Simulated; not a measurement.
# GaNi3, PBEsol: a self-consistent calculation at fixed positions

Program: an electronic-structure code (development build), plane waves with its own PAW datasets. The cell is a known structure type with other elements put in, then strained and with its atoms displaced. It was generated, and needn't be a real material.

## Input

Lengths are in Å, energies in eV and positions fractional. Keys for the starting density, mixing and convergence are left out.

```yaml
crystal:
  lattice:
    - [3.67078, 0.014193, -0.052493]
    - [0.014193, 3.758632, -0.02824]
    - [-0.052493, -0.02824, 3.680309]
  atoms:
    - { symbol: Ga, position: [0.997309, 0.006473, 0.986656] }
    - { symbol: Ni, position: [0.997487, 0.508594, 0.492906] }
    - { symbol: Ni, position: [0.515998, 0.993398, 0.508187] }
    - { symbol: Ni, position: [0.501398, 0.510518, 0.974303] }
kpoints:
  mp_grid: { grid: [5, 5, 5], shift: [0.5, 0.5, 0.0] }
magnetization:
  spin_polarized: false
scf:
  occupations: { method: fermi_dirac, width: 0.013 }
  lower_state_search: "off"
hamiltonian:
  pseudopotentials: { kind: paw }
  xc: pbesol
basis:
  ecutwfc: 420
```

## Result

- Free energy: -21158.7807 eV per cell, -5289.6952 eV per atom (its zero depends on the PAW datasets)
- Energy extrapolated to zero smearing: -21158.7783 eV per cell
- Valence electrons: 67
- k-points at the start of the run: 63
- Spin: not polarised

Electrons near each atom are the smooth valence density's integral over a sphere (radii in Å: Ga 1.40, Ni 1.38). The spheres may overlap, only waves up to 11 Å⁻¹ are summed, and the values aren't ionic charges.

| Atom | Electrons |
|---|---|
| Ga 1 | 12.26 |
| Ni 2 | 17.68 |
| Ni 3 | 17.69 |
| Ni 4 | 17.68 |

Long-wave Fourier components of the smooth valence density, as its integral over the cell times exp(-iG·r), in electrons:

| h k l | d, Å | Re | Im |
|---|---|---|---|
| 0 1 0 | 3.758 | -4.80 | 2.01 |
| 0 0 1 | 3.679 | -5.01 | 3.34 |
| 1 0 0 | 3.670 | -4.74 | 2.03 |
| 0 1 -1 | 2.649 | -4.03 | -0.62 |
| 1 0 -1 | 2.636 | -4.12 | 1.33 |
| 1 1 0 | 2.635 | -4.29 | 0.09 |
| 1 -1 0 | 2.616 | -4.14 | 2.12 |
| 0 1 1 | 2.609 | -4.21 | -0.83 |
| 1 0 1 | 2.562 | -4.24 | -3.72 |
| 1 1 -1 | 2.174 | 40.4 | -4.41 |
| 1 -1 -1 | 2.142 | 40.2 | -2.05 |
| 1 -1 1 | 2.122 | 39.4 | 2.53 |
| 1 1 1 | 2.112 | 39.8 | 0.23 |
| 0 2 0 | 1.879 | 36.1 | -2.08 |

This state isn't known to be the ground state.
